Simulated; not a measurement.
# Zn2Bi4Se8, a composed functional: a self-consistent calculation at fixed positions

Program: an electronic-structure code (development build), plane waves with its own PAW datasets. The cell is a known structure type with other elements put in, at an estimated volume. It was generated, and needn't be a real material.

## Input

Lengths are in Å, energies in eV and positions fractional. Keys for the starting density, mixing and convergence are left out.

```yaml
crystal:
  lattice:
    - [0.0, 4.142857, 0.0]
    - [7.229591, -2.071428, 0.0]
    - [-0.468326, 2.071428, -12.572804]
  atoms:
    - { symbol: Zn, position: [0.0, 0.0, 0.0] }
    - { symbol: Zn, position: [0.0, 0.5, 0.5] }
    - { symbol: Bi, position: [0.226, 0.0841, 0.6321] }
    - { symbol: Bi, position: [0.774, 0.9159, 0.3679] }
    - { symbol: Bi, position: [0.3499, 0.5619, 0.8621] }
    - { symbol: Bi, position: [0.6501, 0.4381, 0.1379] }
    - { symbol: Se, position: [0.6859, 0.307, 0.9352] }
    - { symbol: Se, position: [0.3141, 0.693, 0.0648] }
    - { symbol: Se, position: [0.9991, 0.8281, 0.8299] }
    - { symbol: Se, position: [0.0009, 0.1719, 0.1701] }
    - { symbol: Se, position: [0.6244, 0.8208, 0.572] }
    - { symbol: Se, position: [0.3756, 0.1792, 0.428] }
    - { symbol: Se, position: [0.8432, 0.3621, 0.6757] }
    - { symbol: Se, position: [0.1568, 0.6379, 0.3243] }
kpoints:
  mp_grid: { grid: [5, 3, 2], shift: [0.0, 0.5, 0.5] }
magnetization:
  spin_polarized: false
scf:
  occupations: { method: cold, width: 0.0852 }
  lower_state_search: "off"
hamiltonian:
  pseudopotentials: { kind: paw }
  xc: { exchange: { pbe: 0.56, rpw86: 0.44 }, correlation: pbe }
basis:
  ecutwfc: 420
```

## Result

- Free energy: -100276.2305 eV per cell, -7162.5879 eV per atom (its zero depends on the PAW datasets)
- Energy extrapolated to zero smearing: -100276.2305 eV per cell
- Valence electrons: 212
- k-points at the start of the run: 15
- Spin: not polarised

Electrons near each atom are the smooth valence density's integral over a sphere (radii in Å: Zn 1.40, Bi 1.40, Se 1.40). The spheres may overlap, only waves up to 11 Å⁻¹ are summed, and the values aren't ionic charges.

| Atom | Electrons |
|---|---|
| Zn 1 | 11.07 |
| Zn 2 | 11.03 |
| Bi 3 | 12.70 |
| Bi 4 | 12.70 |
| Bi 5 | 12.70 |
| Bi 6 | 12.70 |
| Se 7 | 15.01 |
| Se 8 | 15.01 |
| Se 9 | 15.02 |
| Se 10 | 15.02 |
| Se 11 | 15.02 |
| Se 12 | 15.02 |
| Se 13 | 14.98 |
| Se 14 | 14.98 |

Long-wave Fourier components of the smooth valence density, as its integral over the cell times exp(-iG·r), in electrons:

| h k l | d, Å | Re | Im |
|---|---|---|---|
| 0 0 1 | 12.573 | 0.79 | 0.00 |
| 0 1 0 | 7.225 | -4.49 | 0.00 |
| 0 1 -1 | 6.367 | -12.3 | 0.00 |
| 0 0 2 | 6.286 | 20.4 | 0.00 |
| 0 1 1 | 6.166 | -14.7 | 0.00 |
| 0 1 -2 | 4.832 | 24.7 | 0.00 |
| 0 1 2 | 4.657 | -12.6 | 0.00 |
| 0 0 3 | 4.191 | 1.84 | 0.00 |
| 1 0 0 | 3.940 | 21.7 | 0.00 |
| 1 -1 1 | 3.940 | 21.7 | 0.00 |
| 1 -1 0 | 3.927 | -5.81 | 0.00 |
| 1 0 1 | 3.927 | -5.81 | 0.00 |
| 0 1 -3 | 3.685 | 13.7 | 0.00 |
| 0 2 0 | 3.612 | -10.1 | 0.00 |

This state isn't known to be the ground state.
